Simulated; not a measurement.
# MnS, BLYP: a self-consistent calculation at fixed positions

Program: an electronic-structure code (development build), plane waves with its own PAW datasets. The cell is a known structure type with other elements put in, at an estimated volume. It was generated, and needn't be a real material.

## Input

Lengths are in Å, energies in eV and positions fractional. Keys for the starting density, mixing and convergence are left out.

```yaml
crystal:
  lattice:
    - [0.0, 2.406894, 2.406894]
    - [2.406894, 0.0, 2.406894]
    - [2.406894, 2.406894, 0.0]
  atoms:
    - { symbol: Mn, position: [0.0, 0.0, 0.0] }
    - { symbol: S, position: [0.5, 0.5, 0.5] }
kpoints:
  mp_grid: { grid: [6, 6, 6], shift: [0.0, 0.0, 0.0] }
magnetization:
  spin_polarized: false
scf:
  occupations: { method: cold, width: 0.1971 }
  lower_state_search: "off"
hamiltonian:
  pseudopotentials: { kind: paw }
  xc: blyp
basis:
  ecutwfc: 420
```

## Result

- Free energy: -4812.3080 eV per cell, -2406.1540 eV per atom (its zero depends on the PAW datasets)
- Energy extrapolated to zero smearing: -4812.3006 eV per cell
- Valence electrons: 21
- k-points at the start of the run: 16
- Spin: not polarised

Electrons near each atom are the smooth valence density's integral over a sphere (radii in Å: Mn 1.40, S 1.32). The spheres may overlap, only waves up to 11 Å⁻¹ are summed, and the values aren't ionic charges.

| Atom | Electrons |
|---|---|
| Mn 1 | 14.65 |
| S 2 | 5.61 |

Long-wave Fourier components of the smooth valence density, as its integral over the cell times exp(-iG·r), in electrons:

| h k l | d, Å | Re | Im |
|---|---|---|---|
| 0 0 1 | 2.779 | 7.66 | 0.00 |
| 0 1 0 | 2.779 | 7.66 | 0.00 |
| 1 0 0 | 2.779 | 7.66 | 0.00 |
| 1 1 1 | 2.779 | 7.66 | 0.00 |
| 0 1 1 | 2.407 | 10.6 | 0.00 |
| 1 0 1 | 2.407 | 10.6 | 0.00 |
| 1 1 0 | 2.407 | 10.6 | 0.00 |
| 0 1 -1 | 1.702 | 6.55 | 0.00 |
| 1 0 -1 | 1.702 | 6.55 | 0.00 |
| 1 1 2 | 1.702 | 6.55 | 0.00 |
| 1 2 1 | 1.702 | 6.55 | 0.00 |
| 1 -1 0 | 1.702 | 6.55 | 0.00 |
| 2 1 1 | 1.702 | 6.55 | 0.00 |
| 0 1 2 | 1.451 | 5.04 | 0.00 |

This state isn't known to be the ground state.
